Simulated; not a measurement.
# BaTm2NiS5, a composed functional: a self-consistent calculation at fixed positions

Program: an electronic-structure code (development build), plane waves with its own PAW datasets. The cell is a known structure type with other elements put in, at an estimated volume. It was generated, and needn't be a real material.

## Input

Lengths are in Å, energies in eV and positions fractional. Keys for the starting density, mixing and convergence are left out.

```yaml
crystal:
  lattice:
    - [0.0, 6.512341, 0.0]
    - [4.269866, 0.0, 0.0]
    - [2.134933, 3.25617, -6.40011]
  atoms:
    - { symbol: Ba, position: [0.5, 0.0, 0.0] }
    - { symbol: Tm, position: [0.2032, 0.2032, 0.5936] }
    - { symbol: Tm, position: [0.7968, 0.7968, 0.4064] }
    - { symbol: Ni, position: [0.0, 0.5, 0.0] }
    - { symbol: S, position: [0.3903, 0.65, 0.7] }
    - { symbol: S, position: [0.9097, 0.65, 0.7] }
    - { symbol: S, position: [0.6097, 0.35, 0.3] }
    - { symbol: S, position: [0.0903, 0.35, 0.3] }
    - { symbol: S, position: [0.0, 0.0, 0.0] }
kpoints:
  mp_grid: { grid: [3, 5, 3], shift: [0.0, 0.0, 0.5] }
magnetization:
  spin_polarized: false
scf:
  occupations: { method: fermi_dirac, width: 0.0209 }
  lower_state_search: standard
hamiltonian:
  pseudopotentials: { kind: paw }
  xc: { exchange: r2scan, correlation: pbe }
basis:
  ecutwfc: 500
```

## Result

- Free energy: -42192.6708 eV per cell, -4688.0745 eV per atom (its zero depends on the PAW datasets)
- Energy extrapolated to zero smearing: -42192.6585 eV per cell
- Valence electrons: 104
- k-points at the start of the run: 16
- Spin: not polarised

Electrons near each atom are the smooth valence density's integral over a sphere (radii in Å: Ba 1.40, Tm 1.40, Ni 1.38, S 1.32). The spheres may overlap, only waves up to 11 Å⁻¹ are summed, and the values aren't ionic charges.

| Atom | Electrons |
|---|---|
| Ba 1 | 7.37 |
| Tm 2 | 21.02 |
| Tm 3 | 21.02 |
| Ni 4 | 17.90 |
| S 5 | 5.52 |
| S 6 | 5.52 |
| S 7 | 5.52 |
| S 8 | 5.52 |
| S 9 | 5.82 |

Long-wave Fourier components of the smooth valence density, as its integral over the cell times exp(-iG·r), in electrons:

| h k l | d, Å | Re | Im |
|---|---|---|---|
| 0 0 1 | 6.400 | -11.4 | 0.00 |
| 1 0 0 | 5.804 | 26.7 | 0.00 |
| 1 0 1 | 5.804 | 26.7 | 0.00 |
| 0 1 0 | 4.051 | -4.74 | 0.00 |
| 0 1 1 | 4.051 | -4.74 | 0.00 |
| 1 1 1 | 3.571 | 18.1 | 0.00 |
| 1 -1 0 | 3.571 | 18.1 | 0.00 |
| 1 0 -1 | 3.569 | -13.8 | 0.00 |
| 1 0 2 | 3.569 | -13.8 | 0.00 |
| 2 0 1 | 3.256 | 41.6 | 0.00 |
| 0 0 2 | 3.200 | 23.6 | 0.00 |
| 1 1 0 | 3.118 | -41.1 | 0.00 |
| 1 1 2 | 3.118 | -41.1 | 0.00 |
| 1 -1 1 | 3.118 | -41.1 | 0.00 |

This state isn't known to be the ground state.
